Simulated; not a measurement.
# Ga2N2, a composed functional: a self-consistent calculation at fixed positions

Program: an electronic-structure code (development build), plane waves with its own PAW datasets. The cell is strained, with displaced atoms. It was generated, and needn't be a real material.

## Input

Lengths are in Å, energies in eV and positions fractional. Keys for the starting density, mixing and convergence are left out.

```yaml
crystal:
  lattice:
    - [1.513648, 2.761205, -0.073717]
    - [-1.585241, 2.802539, -0.052951]
    - [-0.033734, -0.118805, 5.215405]
  atoms:
    - { symbol: Ga, position: [0.16746, 0.412934, 0.982721] }
    - { symbol: Ga, position: [0.64745, 0.682965, 0.51885] }
    - { symbol: "N", position: [0.324771, 0.361927, 0.405632] }
    - { symbol: "N", position: [0.629565, 0.687409, 0.850181] }
kpoints:
  mp_grid: { grid: [7, 7, 4], shift: [0.0, 0.0, 0.0] }
magnetization:
  spin_polarized: false
scf:
  occupations: { method: tetrahedron }
  lower_state_search: "off"
hamiltonian:
  pseudopotentials: { kind: paw }
  xc: { exchange: { slater: 0.19, rpbe: 0.81 }, correlation: vwn5 }
basis:
  ecutwfc: 420
```

## Result

- Free energy: -8378.7051 eV per cell, -2094.6763 eV per atom (its zero depends on the PAW datasets)
- Valence electrons: 36
- k-points at the start of the run: 99
- Spin: not polarised

Electrons near each atom are the smooth valence density's integral over a sphere (radii in Å: Ga 1.40, N 1.02). The spheres may overlap, only waves up to 11 Å⁻¹ are summed, and the values aren't ionic charges.

| Atom | Electrons |
|---|---|
| Ga 1 | 13.21 |
| Ga 2 | 13.57 |
| N 3 | 5.04 |
| N 4 | 5.43 |

Long-wave Fourier components of the smooth valence density, as its integral over the cell times exp(-iG·r), in electrons:

| h k l | d, Å | Re | Im |
|---|---|---|---|
| 0 0 1 | 5.211 | -1.13 | 3.63 |
| 1 1 0 | 2.779 | -14.5 | -3.39 |
| 0 1 0 | 2.737 | -14.3 | 3.97 |
| 1 0 0 | 2.676 | -4.62 | -1.03 |
| 0 0 2 | 2.606 | 16.5 | 5.77 |
| 1 1 -1 | 2.500 | -7.12 | 8.72 |
| 0 1 -1 | 2.433 | 1.16 | -7.02 |
| 1 0 -1 | 2.414 | 11.7 | -8.85 |
| 0 1 1 | 2.413 | -6.44 | -9.01 |
| 1 1 1 | 2.407 | 1.13 | 5.49 |
| 1 0 1 | 2.348 | 5.39 | -10.7 |
| 1 1 -2 | 1.946 | -7.09 | 0.69 |
| 1 0 -2 | 1.899 | -3.29 | -1.20 |
| 0 1 -2 | 1.897 | -10.3 | 3.86 |

This state isn't known to be the ground state.
